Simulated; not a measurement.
# O8Na4Mn4, PBE +U: a self-consistent calculation at fixed positions

Program: an electronic-structure code (development build), plane waves with its own PAW datasets. The cell matches entry 1527919 of the Crystallography Open Database, at 1.006 times its volume per atom.

## Input

Lengths are in Å, energies in eV and positions fractional. Keys for the starting density, mixing and convergence are left out.

```yaml
crystal:
  lattice:
    - [4.77887075, 0.0, 0.0]
    - [0.0, 2.85730385, 0.0]
    - [0.0, 0.0, 12.64346937]
  atoms:
    - { symbol: O, position: [0.25, 0.75, 0.4375] }
    - { symbol: O, position: [0.25, 0.75, 0.9375] }
    - { symbol: O, position: [0.75, 0.25, 0.0625] }
    - { symbol: O, position: [0.75, 0.25, 0.5625] }
    - { symbol: Na, position: [0.25, 0.25, 0.0625] }
    - { symbol: Na, position: [0.25, 0.25, 0.5625] }
    - { symbol: Na, position: [0.75, 0.75, 0.4375] }
    - { symbol: Na, position: [0.75, 0.75, 0.9375] }
    - { symbol: Mn, position: [0.25, 0.25, 0.3125], spin: 4.5 }
    - { symbol: Mn, position: [0.25, 0.25, 0.8125], spin: 4.5 }
    - { symbol: Mn, position: [0.75, 0.75, 0.1875], spin: -4.5 }
    - { symbol: Mn, position: [0.75, 0.75, 0.6875], spin: -4.5 }
    - { symbol: O, position: [0.25, 0.75, 0.1875] }
    - { symbol: O, position: [0.25, 0.75, 0.6875] }
    - { symbol: O, position: [0.75, 0.25, 0.3125] }
    - { symbol: O, position: [0.75, 0.25, 0.8125] }
kpoints:
  mp_grid: { grid: [4, 6, 2], shift: [0.0, 0.5, 0.5] }
magnetization:
  spin_polarized: true
scf:
  occupations: { method: fermi_dirac }
hamiltonian:
  pseudopotentials: { kind: paw }
  xc: pbe
  hubbard:
    projectors: all-electron-ortho-atomic
    sites: [{ species: Mn, l: d, u_eff: 6.17 }]
basis:
  ecutwfc: 420
```

## Result

- Free energy: -26074.0698 eV per cell, -1629.6294 eV per atom (its zero depends on the PAW datasets)
- Energy extrapolated to zero smearing: -26074.0278 eV per cell
- Valence electrons: 144
- k-points at the start of the run: 9
- Spin: collinear
- Total spin moment of the cell: about 0.0 μB

Electrons near each atom are the smooth valence density's integral over a sphere (radii in Å: O 0.95, Na 1.40, Mn 1.40). The spheres may overlap, only waves up to 11 Å⁻¹ are summed, and the values aren't ionic charges. The spin moments are the program's own, from other spheres that don't overlap.

| Atom | Electrons | Spin moment, μB |
|---|---|---|
| O 1 | 5.60 | -0.31 |
| O 2 | 5.60 | -0.31 |
| O 3 | 5.60 | 0.31 |
| O 4 | 5.60 | 0.31 |
| Na 5 | 8.91 | -0.01 |
| Na 6 | 8.91 | -0.01 |
| Na 7 | 8.91 | 0.01 |
| Na 8 | 8.91 | 0.01 |
| Mn 9 | 14.16 | 3.94 |
| Mn 10 | 14.16 | 3.94 |
| Mn 11 | 14.16 | -3.94 |
| Mn 12 | 14.16 | -3.94 |
| O 13 | 5.64 | -0.20 |
| O 14 | 5.64 | -0.20 |
| O 15 | 5.64 | 0.20 |
| O 16 | 5.64 | 0.20 |

Long-wave Fourier components of the smooth valence density, as its integral over the cell times exp(-iG·r), in electrons:

| h k l | d, Å | Re | Im |
|---|---|---|---|
| 0 0 2 | 6.322 | -14.6 | 0.00 |
| 1 0 2 | 3.812 | 11.9 | 0.00 |
| 1 0 -2 | 3.812 | -11.9 | 0.00 |
| 1 0 4 | 2.636 | -30.2 | 0.00 |
| 1 0 -4 | 2.636 | 30.2 | 0.00 |
| 0 1 2 | 2.604 | 8.63 | 0.00 |
| 0 1 -2 | 2.604 | -8.63 | 0.00 |
| 1 1 0 | 2.452 | -29.6 | 0.00 |
| 1 -1 0 | 2.452 | 29.6 | 0.00 |
| 2 0 0 | 2.389 | -88.8 | 0.00 |
| 1 1 2 | 2.286 | 7.49 | 0.00 |
| 1 1 -2 | 2.286 | 7.49 | 0.00 |
| 1 -1 2 | 2.286 | -7.49 | 0.00 |
| 1 -1 -2 | 2.286 | -7.49 | 0.00 |

This state isn't known to be the ground state.
